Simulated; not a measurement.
# Lu2S6La2, PBE: a self-consistent calculation at fixed positions

Program: an electronic-structure code (development build), plane waves with its own PAW datasets. The cell is a known structure type with other elements put in, at an estimated volume. It was generated, and needn't be a real material.

## Input

Lengths are in Å, energies in eV and positions fractional. Keys for the starting density, mixing and convergence are left out.

```yaml
crystal:
  lattice:
    - [3.975974, 0.0, 0.0]
    - [1.987987, -6.399983, 0.0]
    - [0.0, 0.0, -9.640506]
  atoms:
    - { symbol: Lu, position: [0.0, 0.0, 0.0] }
    - { symbol: Lu, position: [0.0, 0.0, 0.5] }
    - { symbol: S, position: [0.3585, 0.283, 0.9389] }
    - { symbol: S, position: [0.6415, 0.717, 0.4389] }
    - { symbol: S, position: [0.6415, 0.717, 0.0611] }
    - { symbol: S, position: [0.3585, 0.283, 0.5611] }
    - { symbol: S, position: [0.0835, 0.833, 0.75] }
    - { symbol: S, position: [0.9165, 0.167, 0.25] }
    - { symbol: La, position: [0.74651, 0.50698, 0.75] }
    - { symbol: La, position: [0.25349, 0.49302, 0.25] }
kpoints:
  mp_grid: { grid: [5, 3, 2], shift: [0.0, 0.0, 0.5] }
magnetization:
  spin_polarized: false
scf:
  occupations: { method: fermi_dirac }
  lower_state_search: "off"
hamiltonian:
  pseudopotentials: { kind: paw }
  xc: pbe
basis:
  ecutwfc: 420
```

## Result

- Free energy: -47398.6736 eV per cell, -4739.8674 eV per atom (its zero depends on the PAW datasets)
- Energy extrapolated to zero smearing: -47398.6733 eV per cell
- Valence electrons: 108
- k-points at the start of the run: 8
- Spin: not polarised

Electrons near each atom are the smooth valence density's integral over a sphere (radii in Å: Lu 1.40, S 1.32, La 1.40). The spheres may overlap, only waves up to 11 Å⁻¹ are summed, and the values aren't ionic charges.

| Atom | Electrons |
|---|---|
| Lu 1 | 22.83 |
| Lu 2 | 22.83 |
| S 3 | 5.35 |
| S 4 | 5.35 |
| S 5 | 5.35 |
| S 6 | 5.35 |
| S 7 | 5.45 |
| S 8 | 5.45 |
| La 9 | 8.11 |
| La 10 | 8.11 |

Long-wave Fourier components of the smooth valence density, as its integral over the cell times exp(-iG·r), in electrons:

| h k l | d, Å | Re | Im |
|---|---|---|---|
| 0 1 0 | 6.400 | 29.1 | 0.00 |
| 0 1 1 | 5.332 | -1.99 | 0.00 |
| 0 1 -1 | 5.332 | 1.99 | 0.00 |
| 0 0 2 | 4.820 | 31.8 | 0.00 |
| 0 1 2 | 3.850 | 43.9 | 0.00 |
| 0 1 -2 | 3.850 | 43.9 | 0.00 |
| 1 0 0 | 3.797 | 35.2 | 0.00 |
| 1 1 0 | 3.797 | 35.2 | 0.00 |
| 1 0 1 | 3.533 | -2.67 | 0.00 |
| 1 0 -1 | 3.533 | 2.67 | 0.00 |
| 1 1 1 | 3.533 | 2.67 | 0.00 |
| 1 1 -1 | 3.533 | -2.67 | 0.00 |
| 0 2 0 | 3.200 | 30.5 | 0.00 |
| 0 2 1 | 3.037 | -5.65 | 0.00 |

This state isn't known to be the ground state.
